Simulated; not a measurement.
# B4Ag2, a composed functional: a self-consistent calculation at fixed positions

Program: an electronic-structure code (development build), plane waves with its own PAW datasets. The cell is strained, with displaced atoms. It was generated, and needn't be a real material.

## Input

Lengths are in Å, energies in eV and positions fractional. Keys for the starting density, mixing and convergence are left out.

```yaml
crystal:
  lattice:
    - [4.645881, 2.784301, -0.017004]
    - [-1.505694, 2.70994, -0.055211]
    - [0.020631, -0.05694, 3.122075]
  atoms:
    - { symbol: B, position: [0.181706, 0.509842, 0.493507] }
    - { symbol: B, position: [0.653007, 0.00232, 0.504869] }
    - { symbol: B, position: [0.312965, 0.993198, 0.502451] }
    - { symbol: B, position: [0.843286, 0.505959, 0.506435] }
    - { symbol: Ag, position: [0.993571, 0.003229, 0.991306] }
    - { symbol: Ag, position: [0.514387, 0.511656, 0.008818] }
kpoints:
  mp_grid: { grid: [4, 6, 6], shift: [0.5, 0.0, 0.0] }
magnetization:
  spin_polarized: false
scf:
  occupations: { method: fermi_dirac, width: 0.0437 }
  lower_state_search: "off"
hamiltonian:
  pseudopotentials: { kind: paw }
  xc: { exchange: { b88: 0.24, slater: 0.76 }, correlation: pbesol }
basis:
  ecutwfc: 420
```

## Result

- Free energy: -15517.0251 eV per cell, -2586.1709 eV per atom (its zero depends on the PAW datasets)
- Energy extrapolated to zero smearing: -15517.0184 eV per cell
- Valence electrons: 50
- k-points at the start of the run: 72
- Spin: not polarised

Electrons near each atom are the smooth valence density's integral over a sphere (radii in Å: B 1.15, Ag 1.40). The spheres may overlap, only waves up to 11 Å⁻¹ are summed, and the values aren't ionic charges.

| Atom | Electrons |
|---|---|
| B 1 | 3.36 |
| B 2 | 3.18 |
| B 3 | 3.36 |
| B 4 | 3.19 |
| Ag 5 | 18.64 |
| Ag 6 | 18.63 |

Long-wave Fourier components of the smooth valence density, as its integral over the cell times exp(-iG·r), in electrons:

| h k l | d, Å | Re | Im |
|---|---|---|---|
| 1 0 0 | 5.413 | 0.08 | 1.70 |
| 0 0 1 | 3.120 | 19.7 | 0.06 |
| 0 1 0 | 3.097 | 0.03 | 0.89 |
| 1 1 0 | 2.727 | 21.0 | -1.66 |
| 1 0 -1 | 2.710 | 0.09 | 0.55 |
| 2 0 0 | 2.707 | 20.5 | -1.23 |
| 1 0 1 | 2.697 | -0.04 | 3.05 |
| 1 -1 0 | 2.651 | 20.5 | 0.42 |
| 0 1 -1 | 2.240 | -0.03 | -0.71 |
| 0 1 1 | 2.159 | 0.07 | 1.42 |
| 1 1 -1 | 2.090 | 18.7 | -1.25 |
| 2 1 0 | 2.072 | 0.24 | 2.48 |
| 2 0 -1 | 2.050 | 18.4 | -0.82 |
| 1 -1 1 | 2.050 | 18.3 | 0.39 |

This state isn't known to be the ground state.
